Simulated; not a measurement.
# NiFeRh, PBE: a self-consistent calculation at fixed positions

Program: an electronic-structure code (development build), plane waves with its own PAW datasets. The cell is a known structure type with other elements put in, at an estimated volume. It was generated, and needn't be a real material.

## Input

Lengths are in Å, energies in eV and positions fractional. Keys for the starting density, mixing and convergence are left out.

```yaml
crystal:
  lattice:
    - [2.63071231, 0.0, 0.0]
    - [-1.31535615, 2.27826369, 0.0]
    - [0.0, 0.0, 6.44377195]
  atoms:
    - { symbol: Ni, position: [0.0, 0.0, 0.0], spin: 1.97, spin_axis: [-0.96252, -0.20731, 0.17488] }
    - { symbol: Fe, position: [0.333333333, 0.666666667, 0.333333333], spin: 3.95, spin_axis: [0.26163, 0.89738, -0.35534] }
    - { symbol: Rh, position: [0.666666667, 0.333333333, 0.666666667] }
kpoints:
  mp_grid: { grid: [8, 8, 3], shift: [0.0, 0.0, 0.5] }
magnetization:
  noncollinear: true
  spin_orbit: false
scf:
  occupations: { method: fermi_dirac }
hamiltonian:
  pseudopotentials: { kind: paw }
  xc: pbe
basis:
  ecutwfc: 420
```

## Result

The moments were held by a constraint that the input above leaves out: spin_locking {"lock_directions": true}.

- Free energy: -16722.9594 eV per cell, -5574.3198 eV per atom (its zero depends on the PAW datasets)
- Energy extrapolated to zero smearing: -16722.8845 eV per cell
- Valence electrons: 51
- k-points at the start of the run: 25
- Spin: spinor wavefunctions
- Total spin moment of the cell: about (0.8, 2.6, -1.0) μB

Electrons near each atom are the smooth valence density's integral over a sphere (radii in Å: Ni 1.38, Fe 1.40, Rh 1.40). The spheres may overlap, only waves up to 11 Å⁻¹ are summed, and the values aren't ionic charges. The spin moments are the program's own, under a smooth weight round each atom that overlaps its neighbours', so an atom can show some of a neighbour's spin and they needn't add up to the total.

| Atom | Electrons | Spin moment (x, y, z), μB |
|---|---|---|
| Ni 1 | 17.64 | 0.01, 0.02, -0.01 |
| Fe 2 | 15.65 | 0.69, 2.38, -0.94 |
| Rh 3 | 16.49 | 0.03, 0.10, -0.04 |

Long-wave Fourier components of the smooth valence density, as its integral over the cell times exp(-iG·r), in electrons:

| h k l | d, Å | Re | Im |
|---|---|---|---|
| 0 0 1 | 6.444 | 1.84 | 0.45 |
| 0 0 2 | 3.222 | 2.50 | 0.48 |
| 0 1 0 | 2.278 | 2.85 | 1.20 |
| 1 0 0 | 2.278 | 2.85 | -1.20 |
| 1 -1 0 | 2.278 | 2.85 | 1.20 |
| 0 1 1 | 2.148 | 27.3 | 0.00 |
| 0 1 -1 | 2.148 | 2.92 | -1.32 |
| 1 0 1 | 2.148 | 2.92 | 1.32 |
| 1 0 -1 | 2.148 | 27.3 | 0.00 |
| 1 -1 1 | 2.148 | 27.3 | 0.00 |
| 1 -1 -1 | 2.148 | 2.92 | -1.32 |
| 0 0 3 | 2.148 | 27.3 | -0.01 |
| 0 1 2 | 1.860 | 2.96 | -1.63 |
| 0 1 -2 | 1.860 | 23.5 | 0.00 |
